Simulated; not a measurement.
# BaSnAg2Se4, r2SCAN: a self-consistent calculation at fixed positions

Program: an electronic-structure code (development build), plane waves with its own PAW datasets. The cell is a known structure type with other elements put in, at an estimated volume. It was generated, and needn't be a real material.

## Input

Lengths are in Å, energies in eV and positions fractional. Keys for the starting density, mixing and convergence are left out.

```yaml
crystal:
  lattice:
    - [-3.712368, 4.228046, 3.570165]
    - [3.712368, -4.228046, 3.570165]
    - [3.712368, 4.228046, -3.570165]
  atoms:
    - { symbol: Ba, position: [0.0, 0.0, 0.0] }
    - { symbol: Sn, position: [0.5, 0.0, 0.5] }
    - { symbol: Ag, position: [0.2041, 0.5, 0.7041] }
    - { symbol: Ag, position: [0.7959, 0.5, 0.2959] }
    - { symbol: Se, position: [0.5335, 0.3959, 0.5262] }
    - { symbol: Se, position: [0.8697, 0.0073, 0.4738] }
    - { symbol: Se, position: [0.4665, 0.9927, 0.8624] }
    - { symbol: Se, position: [0.1303, 0.6041, 0.1376] }
kpoints:
  mp_grid: { grid: [4, 4, 3], shift: [0.5, 0.0, 0.0] }
magnetization:
  spin_polarized: false
scf:
  occupations: { method: fermi_dirac, width: 0.1175 }
  lower_state_search: "off"
hamiltonian:
  pseudopotentials: { kind: paw }
  xc: r2scan
basis:
  ecutwfc: 500
```

## Result

- Free energy: -49130.4016 eV per cell, -6141.3002 eV per atom (its zero depends on the PAW datasets)
- Energy extrapolated to zero smearing: -49130.4009 eV per cell
- Valence electrons: 126
- k-points at the start of the run: 24
- Spin: not polarised

Electrons near each atom are the smooth valence density's integral over a sphere (radii in Å: Ba 1.40, Sn 1.40, Ag 1.40, Se 1.40). The spheres may overlap, only waves up to 11 Å⁻¹ are summed, and the values aren't ionic charges.

| Atom | Electrons |
|---|---|
| Ba 1 | 7.28 |
| Sn 2 | 12.40 |
| Ag 3 | 18.00 |
| Ag 4 | 18.00 |
| Se 5 | 15.11 |
| Se 6 | 15.12 |
| Se 7 | 15.12 |
| Se 8 | 15.12 |

Long-wave Fourier components of the smooth valence density, as its integral over the cell times exp(-iG·r), in electrons:

| h k l | d, Å | Re | Im |
|---|---|---|---|
| 0 0 1 | 5.579 | -23.7 | 0.00 |
| 1 -1 0 | 5.579 | -23.7 | 0.00 |
| 0 1 -1 | 5.455 | -3.50 | 0.00 |
| 1 0 0 | 5.455 | -3.50 | 0.00 |
| 0 1 0 | 5.147 | -9.33 | 0.00 |
| 1 0 -1 | 5.147 | -9.33 | 0.00 |
| 1 -1 1 | 4.228 | -36.7 | 0.00 |
| 1 -1 -1 | 3.712 | 5.24 | 0.00 |
| 1 1 -1 | 3.570 | 2.20 | 0.00 |
| 1 -2 1 | 3.267 | 32.5 | -35.4 |
| 2 -1 0 | 3.267 | 32.5 | 35.4 |
| 1 0 1 | 3.267 | 32.5 | -35.4 |
| 0 1 -2 | 3.267 | 32.5 | -35.4 |
| 0 1 1 | 3.069 | 7.63 | 23.8 |

This state isn't known to be the ground state.
